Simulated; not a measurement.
# Ge2Bi2Sr2, a composed functional: a self-consistent calculation at fixed positions

Program: an electronic-structure code (development build), plane waves with its own PAW datasets. The cell is a known structure type with other elements put in, at an estimated volume. It was generated, and needn't be a real material.

## Input

Lengths are in Å, energies in eV and positions fractional. Keys for the starting density, mixing and convergence are left out.

```yaml
crystal:
  lattice:
    - [4.733293, 0.0, 0.0]
    - [-2.366646, 4.099156, 0.0]
    - [0.0, 0.0, 9.452564]
  atoms:
    - { symbol: Ge, position: [0.3333, 0.6667, 0.75] }
    - { symbol: Ge, position: [0.6666, 0.3333, 0.25] }
    - { symbol: Bi, position: [0.3333, 0.6667, 0.25] }
    - { symbol: Bi, position: [0.6666, 0.3333, 0.75] }
    - { symbol: Sr, position: [0.0, 0.0, 0.0] }
    - { symbol: Sr, position: [0.0, 0.0, 0.5] }
kpoints:
  mp_grid: { grid: [5, 5, 2], shift: [0.0, 0.0, 0.5] }
magnetization:
  spin_polarized: false
scf:
  occupations: { method: fermi_dirac }
  lower_state_search: "off"
hamiltonian:
  pseudopotentials: { kind: paw }
  xc: { exchange: r2scan, correlation: pbe }
basis:
  ecutwfc: 500
```

## Result

- Free energy: -40534.5472 eV per cell, -6755.7579 eV per atom (its zero depends on the PAW datasets)
- Energy extrapolated to zero smearing: -40534.4762 eV per cell
- Valence electrons: 78
- k-points at the start of the run: 9
- Spin: not polarised

Electrons near each atom are the smooth valence density's integral over a sphere (radii in Å: Ge 1.40, Bi 1.40, Sr 1.40). The spheres may overlap, only waves up to 11 Å⁻¹ are summed, and the values aren't ionic charges.

| Atom | Electrons |
|---|---|
| Ge 1 | 12.96 |
| Ge 2 | 12.96 |
| Bi 3 | 13.00 |
| Bi 4 | 13.00 |
| Sr 5 | 8.02 |
| Sr 6 | 8.02 |

Long-wave Fourier components of the smooth valence density, as its integral over the cell times exp(-iG·r), in electrons:

| h k l | d, Å | Re | Im |
|---|---|---|---|
| 0 0 2 | 4.726 | -32.5 | 0.00 |
| 0 1 0 | 4.099 | -9.43 | 0.00 |
| 1 0 0 | 4.099 | -9.44 | -0.01 |
| 1 -1 0 | 4.099 | -9.44 | -0.01 |
| 0 1 1 | 3.761 | -1.98 | 0.00 |
| 0 1 -1 | 3.761 | 1.98 | 0.00 |
| 1 0 1 | 3.761 | 1.98 | 0.00 |
| 1 0 -1 | 3.761 | -1.98 | 0.00 |
| 1 -1 1 | 3.761 | -1.98 | 0.00 |
| 1 -1 -1 | 3.761 | 1.98 | 0.00 |
| 0 1 2 | 3.097 | 27.5 | 0.00 |
| 0 1 -2 | 3.097 | 27.5 | 0.00 |
| 1 0 2 | 3.097 | 27.5 | 0.01 |
| 1 0 -2 | 3.097 | 27.5 | 0.01 |

This state isn't known to be the ground state.
